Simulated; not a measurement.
# Na4Co2Si2O8, r2SCAN: a self-consistent calculation at fixed positions

Program: an electronic-structure code (development build), plane waves with its own PAW datasets. The cell is a known structure type with other elements put in, at an estimated volume. It was generated, and needn't be a real material.

## Input

Lengths are in Å, energies in eV and positions fractional. Keys for the starting density, mixing and convergence are left out.

```yaml
crystal:
  lattice:
    - [6.911416, 0.0, 0.0]
    - [0.0, 5.355855, 0.0]
    - [-0.009008, 0.0, 5.158939]
  atoms:
    - { symbol: Na, position: [0.746, 0.695, 0.997] }
    - { symbol: Na, position: [0.246, 0.305, 0.497] }
    - { symbol: Na, position: [0.505, 0.177, 0.997] }
    - { symbol: Na, position: [0.005, 0.823, 0.497] }
    - { symbol: Co, position: [0.003, 0.192, 0.999] }
    - { symbol: Co, position: [0.503, 0.808, 0.499] }
    - { symbol: Si, position: [0.245, 0.688, 0.0] }
    - { symbol: Si, position: [0.745, 0.312, 0.5] }
    - { symbol: O, position: [0.724, 0.601, 0.435] }
    - { symbol: O, position: [0.224, 0.399, 0.935] }
    - { symbol: O, position: [0.556, 0.154, 0.437] }
    - { symbol: O, position: [0.056, 0.846, 0.937] }
    - { symbol: O, position: [0.935, 0.221, 0.359] }
    - { symbol: O, position: [0.435, 0.779, 0.859] }
    - { symbol: O, position: [0.286, 0.689, 0.302] }
    - { symbol: O, position: [0.786, 0.311, 0.802] }
kpoints:
  mp_grid: { grid: [3, 4, 4], shift: [0.5, 0.5, 0.0] }
magnetization:
  spin_polarized: false
scf:
  occupations: { method: methfessel_paxton, width: 0.0932 }
  lower_state_search: "off"
hamiltonian:
  pseudopotentials: { kind: paw }
  xc: r2scan
basis:
  ecutwfc: 500
```

## Result

- Free energy: -22052.2062 eV per cell, -1378.2629 eV per atom (its zero depends on the PAW datasets)
- Energy extrapolated to zero smearing: -22052.2015 eV per cell
- Valence electrons: 126
- k-points at the start of the run: 14
- Spin: not polarised

Electrons near each atom are the smooth valence density's integral over a sphere (radii in Å: Na 1.40, Co 1.39, Si 1.40, O 0.95). The spheres may overlap, only waves up to 11 Å⁻¹ are summed, and the values aren't ionic charges.

| Atom | Electrons |
|---|---|
| Na 1 | 8.46 |
| Na 2 | 8.46 |
| Na 3 | 8.48 |
| Na 4 | 8.48 |
| Co 5 | 17.10 |
| Co 6 | 17.10 |
| Si 7 | 8.15 |
| Si 8 | 8.15 |
| O 9 | 5.91 |
| O 10 | 5.91 |
| O 11 | 5.91 |
| O 12 | 5.91 |
| O 13 | 5.91 |
| O 14 | 5.91 |
| O 15 | 5.92 |
| O 16 | 5.92 |

Long-wave Fourier components of the smooth valence density, as its integral over the cell times exp(-iG·r), in electrons:

| h k l | d, Å | Re | Im |
|---|---|---|---|
| 0 1 0 | 5.356 | 5.55 | 0.00 |
| 1 1 0 | 4.234 | -0.09 | -18.1 |
| 1 -1 0 | 4.234 | 0.09 | 18.1 |
| 1 0 -1 | 4.138 | 19.9 | -0.25 |
| 1 0 1 | 4.131 | 17.3 | -2.08 |
| 0 1 1 | 3.716 | 0.54 | -16.6 |
| 0 1 -1 | 3.716 | -0.54 | -16.6 |
| 2 0 0 | 3.456 | 20.1 | -0.76 |
| 1 1 -1 | 3.274 | 3.80 | 0.47 |
| 1 -1 -1 | 3.274 | 3.80 | 0.47 |
| 1 1 1 | 3.271 | 7.13 | -0.72 |
| 1 -1 1 | 3.271 | 7.13 | -0.72 |
| 2 1 0 | 2.904 | 34.6 | -1.73 |
| 2 -1 0 | 2.904 | 34.6 | -1.73 |

This state isn't known to be the ground state.
